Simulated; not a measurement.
# Se15Bi4, RPBE: a self-consistent calculation at fixed positions

Program: an electronic-structure code (development build), plane waves with its own PAW datasets. The cell is a crystal's, with a point defect. It was generated, and needn't be a real material.

## Input

Lengths are in Å, energies in eV and positions fractional. Keys for the starting density, mixing and convergence are left out.

```yaml
crystal:
  lattice:
    - [-8.425131, -0.15048, 7.59999]
    - [4.074952, -4.266328, 3.730826]
    - [4.1776, 4.321143, 3.677781]
  atoms:
    - { symbol: Se, position: [0.393862, 0.844697, 0.965679] }
    - { symbol: Se, position: [0.905449, 0.360631, 0.458979] }
    - { symbol: Se, position: [0.17226, 0.137466, 0.592819] }
    - { symbol: Se, position: [0.675791, 0.626473, 0.108299] }
    - { symbol: Se, position: [0.415133, 0.421907, 0.379392] }
    - { symbol: Se, position: [0.909286, 0.966501, 0.845555] }
    - { symbol: Se, position: [0.379962, 0.939575, 0.429261] }
    - { symbol: Se, position: [0.883171, 0.44291, 0.931244] }
    - { symbol: Se, position: [0.106133, 0.634083, 0.560666] }
    - { symbol: Se, position: [0.60175, 0.164364, 0.029356] }
    - { symbol: Se, position: [0.627023, 0.0355, 0.609633] }
    - { symbol: Se, position: [0.08336, 0.032157, 0.157343] }
    - { symbol: Se, position: [0.590957, 0.534634, 0.665362] }
    - { symbol: Se, position: [0.303593, 0.381688, 0.849433] }
    - { symbol: Se, position: [0.809818, 0.868502, 0.384226] }
    - { symbol: Bi, position: [0.448355, 0.187872, 0.69348] }
    - { symbol: Bi, position: [0.922765, 0.664738, 0.211165] }
    - { symbol: Bi, position: [0.05869, 0.308733, 0.794921] }
    - { symbol: Bi, position: [0.565561, 0.818092, 0.30025] }
kpoints:
  mp_grid: { grid: [2, 3, 3], shift: [0.5, 0.0, 0.5] }
magnetization:
  spin_polarized: false
scf:
  occupations: { method: fermi_dirac }
  lower_state_search: "off"
hamiltonian:
  pseudopotentials: { kind: paw }
  xc: rpbe
basis:
  ecutwfc: 420
```

## Result

- Free energy: -131760.8995 eV per cell, -6934.7842 eV per atom (its zero depends on the PAW datasets)
- Energy extrapolated to zero smearing: -131760.5342 eV per cell
- Valence electrons: 300
- k-points at the start of the run: 9
- Spin: not polarised

Electrons near each atom are the smooth valence density's integral over a sphere (radii in Å: Se 1.40, Bi 1.40). The spheres may overlap, only waves up to 11 Å⁻¹ are summed, and the values aren't ionic charges.

| Atom | Electrons |
|---|---|
| Se 1 | 14.80 |
| Se 2 | 15.05 |
| Se 3 | 14.82 |
| Se 4 | 14.88 |
| Se 5 | 14.95 |
| Se 6 | 14.75 |
| Se 7 | 14.84 |
| Se 8 | 14.89 |
| Se 9 | 14.88 |
| Se 10 | 14.83 |
| Se 11 | 14.87 |
| Se 12 | 14.74 |
| Se 13 | 14.79 |
| Se 14 | 14.85 |
| Se 15 | 14.93 |
| Bi 16 | 13.02 |
| Bi 17 | 12.95 |
| Bi 18 | 12.99 |
| Bi 19 | 12.88 |

Long-wave Fourier components of the smooth valence density, as its integral over the cell times exp(-iG·r), in electrons:

| h k l | d, Å | Re | Im |
|---|---|---|---|
| 1 0 0 | 11.281 | -9.90 | 13.3 |
| 0 0 1 | 6.798 | -17.0 | 14.4 |
| 0 1 0 | 6.752 | 9.66 | -8.28 |
| 1 0 -1 | 6.053 | -15.8 | 12.5 |
| 1 -1 0 | 5.910 | 13.2 | -1.73 |
| 1 1 0 | 5.684 | -38.5 | -13.1 |
| 2 0 0 | 5.641 | 39.3 | 9.50 |
| 1 0 1 | 5.616 | 29.7 | 15.8 |
| 0 1 1 | 5.514 | 46.0 | -8.81 |
| 1 -1 -1 | 5.173 | 14.9 | 1.60 |
| 1 1 1 | 4.761 | -1.10 | -13.3 |
| 2 0 -1 | 4.534 | -12.1 | 6.88 |
| 2 -1 0 | 4.426 | 6.09 | -3.97 |
| 0 1 -1 | 4.293 | -49.1 | 8.42 |

This state isn't known to be the ground state.
